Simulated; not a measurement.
# NdPd3, PBE: a self-consistent calculation at fixed positions

Program: an electronic-structure code (development build), plane waves with its own PAW datasets. The cell is disordered. It was generated, and needn't be a real material.

## Input

Lengths are in Å, energies in eV and positions fractional. Keys for the starting density, mixing and convergence are left out.

```yaml
crystal:
  lattice:
    - [4.712248, -0.885732, 0.011529]
    - [0.364895, 3.572603, -1.057939]
    - [-0.302418, -0.304351, 4.629658]
  atoms:
    - { symbol: Nd, position: [0.958602, 0.243735, 0.642492] }
    - { symbol: Pd, position: [0.687437, 0.713035, 0.109837] }
    - { symbol: Pd, position: [0.244299, 0.967925, 0.050843] }
    - { symbol: Pd, position: [0.438335, 0.638858, 0.536922] }
kpoints:
  mp_grid: { grid: [4, 5, 4], shift: [0.0, 0.5, 0.5] }
magnetization:
  spin_polarized: false
scf:
  occupations: { method: fermi_dirac }
  lower_state_search: "off"
hamiltonian:
  pseudopotentials: { kind: paw }
  xc: pbe
basis:
  ecutwfc: 420
```

## Result

- Free energy: -28249.0572 eV per cell, -7062.2643 eV per atom (its zero depends on the PAW datasets)
- Energy extrapolated to zero smearing: -28248.7567 eV per cell
- Valence electrons: 68
- k-points at the start of the run: 40
- Spin: not polarised

Electrons near each atom are the smooth valence density's integral over a sphere (radii in Å: Nd 1.40, Pd 1.40). The spheres may overlap, only waves up to 11 Å⁻¹ are summed, and the values aren't ionic charges.

| Atom | Electrons |
|---|---|
| Nd 1 | 11.67 |
| Pd 2 | 17.47 |
| Pd 3 | 17.43 |
| Pd 4 | 17.43 |

Long-wave Fourier components of the smooth valence density, as its integral over the cell times exp(-iG·r), in electrons:

| h k l | d, Å | Re | Im |
|---|---|---|---|
| 1 0 0 | 4.762 | -9.46 | -4.26 |
| 0 0 1 | 4.340 | 5.02 | -3.13 |
| 0 1 0 | 3.487 | 1.67 | 17.4 |
| 0 1 -1 | 3.365 | 5.04 | 10.8 |
| 1 0 -1 | 3.350 | 0.54 | -5.33 |
| 1 0 1 | 3.082 | 6.58 | 5.77 |
| 1 -1 0 | 2.966 | 11.6 | 7.71 |
| 1 -1 1 | 2.797 | -5.03 | -29.3 |
| 1 1 -1 | 2.702 | -12.7 | -14.5 |
| 1 1 0 | 2.682 | 4.94 | -26.6 |
| 2 0 0 | 2.381 | -5.29 | 1.50 |
| 0 1 1 | 2.342 | 20.6 | 1.85 |
| 0 1 -2 | 2.233 | -6.83 | 10.5 |
| 1 -1 -1 | 2.205 | 9.67 | -12.3 |

This state isn't known to be the ground state.
